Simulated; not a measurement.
# N2Ti2I2, a composed functional: a self-consistent calculation at fixed positions

Program: an electronic-structure code (development build), plane waves with its own PAW datasets. The cell matches entry 1537488 of the Crystallography Open Database, at 0.980 times its volume per atom.

## Input

Lengths are in Å, energies in eV and positions fractional. Keys for the starting density, mixing and convergence are left out.

```yaml
crystal:
  lattice:
    - [3.914993, 0.0, 0.0]
    - [0.0, 3.491804, 0.0]
    - [0.0, 0.0, 8.895905]
  atoms:
    - { symbol: "N", position: [0.0, 0.0, 0.97] }
    - { symbol: "N", position: [0.5, 0.5, 0.03] }
    - { symbol: Ti, position: [0.0, 0.5, 0.08], spin: 1.0 }
    - { symbol: Ti, position: [0.5, 0.0, 0.92], spin: 1.0 }
    - { symbol: I, position: [0.0, 0.0, 0.315] }
    - { symbol: I, position: [0.5, 0.5, 0.685] }
kpoints:
  mp_grid: { grid: [3, 3, 1], shift: [0, 0, 0] }
magnetization:
  spin_polarized: true
scf:
  occupations: { method: gaussian, width: 0.0175 }
hamiltonian:
  pseudopotentials: { kind: paw }
  xc:
    exchange: pbe
    correlation: pbe
    exx: { coeff: 0.348, omega: 0.287 }
basis:
  ecutwfc: 420
```

## Result

The hybrid ran on the mesh above. Its free energy and density were then corrected to a 5×5×2 mesh, by adding the change that a PBE run showed between the two meshes.

- Free energy: -20811.7567 eV per cell, -3468.6261 eV per atom (its zero depends on the PAW datasets)
- Valence electrons: 68
- k-points at the start of the run: 4
- Spin: collinear, with every site's spin moment under 0.01 μB

Electrons near each atom are the smooth valence density's integral over a sphere (radii in Å: N 1.02, Ti 1.40, I 1.40). The spheres may overlap, only waves up to 11 Å⁻¹ are summed, and the values aren't ionic charges.

| Atom | Electrons |
|---|---|
| N 1 | 5.08 |
| N 2 | 5.08 |
| Ti 3 | 11.52 |
| Ti 4 | 11.52 |
| I 5 | 15.21 |
| I 6 | 15.21 |

Long-wave Fourier components of the smooth valence density, as its integral over the cell times exp(-iG·r), in electrons:

| h k l | d, Å | Re | Im |
|---|---|---|---|
| 0 0 1 | 8.896 | 16.3 | 0.00 |
| 0 0 2 | 4.448 | -0.31 | 0.00 |
| 1 0 1 | 3.583 | 0.00 | -27.6 |
| 1 0 -1 | 3.583 | 0.00 | 27.6 |
| 0 1 1 | 3.250 | 0.00 | -11.2 |
| 0 1 -1 | 3.250 | 0.00 | 11.2 |
| 0 0 3 | 2.965 | 25.6 | 0.00 |
| 1 0 2 | 2.939 | 0.00 | 5.05 |
| 1 0 -2 | 2.939 | 0.00 | -5.05 |
| 0 1 2 | 2.747 | 0.00 | 27.2 |
| 0 1 -2 | 2.747 | 0.00 | -27.2 |
| 1 1 0 | 2.606 | 11.3 | 0.00 |
| 1 -1 0 | 2.606 | 11.3 | 0.00 |
| 1 1 1 | 2.501 | -11.6 | 0.00 |

This state isn't known to be the ground state.
